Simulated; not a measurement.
# Rb2KF6V, r2SCAN: a self-consistent calculation at fixed positions

Program: an electronic-structure code (development build), plane waves with its own PAW datasets. The cell is strained, with displaced atoms. It was generated, and needn't be a real material.

## Input

Lengths are in Å, energies in eV and positions fractional. Keys for the starting density, mixing and convergence are left out.

```yaml
crystal:
  lattice:
    - [-0.176311, 4.339611, 4.640892]
    - [4.433519, -0.146128, 4.610709]
    - [4.284637, 4.160546, 0.002754]
  atoms:
    - { symbol: Rb, position: [0.250575, 0.249482, 0.247073] }
    - { symbol: Rb, position: [0.749921, 0.745817, 0.750107] }
    - { symbol: K, position: [0.499459, 0.500095, 0.49938] }
    - { symbol: F, position: [0.782779, 0.224189, 0.216603] }
    - { symbol: F, position: [0.223732, 0.785443, 0.218119] }
    - { symbol: F, position: [0.215602, 0.78187, 0.776412] }
    - { symbol: F, position: [0.78235, 0.218904, 0.779632] }
    - { symbol: F, position: [0.219867, 0.221354, 0.780981] }
    - { symbol: F, position: [0.777928, 0.77466, 0.221609] }
    - { symbol: V, position: [0.996964, 0.997295, 0.999839] }
kpoints:
  mp_grid: { grid: [4, 4, 4], shift: [0.5, 0.5, 0.5] }
magnetization:
  spin_polarized: false
scf:
  occupations: { method: cold, width: 0.0106 }
  lower_state_search: "off"
hamiltonian:
  pseudopotentials: { kind: paw }
  xc: r2scan
basis:
  ecutwfc: 500
```

## Result

- Free energy: -15886.6239 eV per cell, -1588.6624 eV per atom (its zero depends on the PAW datasets)
- Energy extrapolated to zero smearing: -15886.6237 eV per cell
- Valence electrons: 82
- k-points at the start of the run: 32
- Spin: not polarised

Electrons near each atom are the smooth valence density's integral over a sphere (radii in Å: Rb 1.40, K 1.40, F 0.96, V 1.40). The spheres may overlap, only waves up to 11 Å⁻¹ are summed, and the values aren't ionic charges.

| Atom | Electrons |
|---|---|
| Rb 1 | 7.44 |
| Rb 2 | 7.44 |
| K 3 | 7.94 |
| F 4 | 6.74 |
| F 5 | 6.75 |
| F 6 | 6.74 |
| F 7 | 6.76 |
| F 8 | 6.72 |
| F 9 | 6.72 |
| V 10 | 12.75 |

Long-wave Fourier components of the smooth valence density, as its integral over the cell times exp(-iG·r), in electrons:

| h k l | d, Å | Re | Im |
|---|---|---|---|
| 1 0 0 | 5.302 | 11.2 | 0.15 |
| 0 1 0 | 5.256 | 10.7 | 0.12 |
| 1 1 1 | 5.018 | 9.95 | 0.30 |
| 0 0 1 | 5.013 | 11.0 | 0.03 |
| 1 1 0 | 4.624 | 18.2 | -0.62 |
| 0 1 1 | 4.438 | 18.3 | -0.14 |
| 1 0 1 | 4.314 | 18.4 | 0.63 |
| 1 -1 0 | 3.215 | 13.4 | -0.37 |
| 1 0 -1 | 3.211 | 13.1 | -0.23 |
| 1 2 1 | 3.193 | 12.6 | 0.23 |
| 2 1 1 | 3.166 | 12.7 | 1.15 |
| 0 1 -1 | 3.143 | 12.8 | -0.30 |
| 1 1 2 | 2.985 | 11.8 | 0.54 |
| 2 1 0 | 2.790 | 1.95 | 0.15 |

This state isn't known to be the ground state.
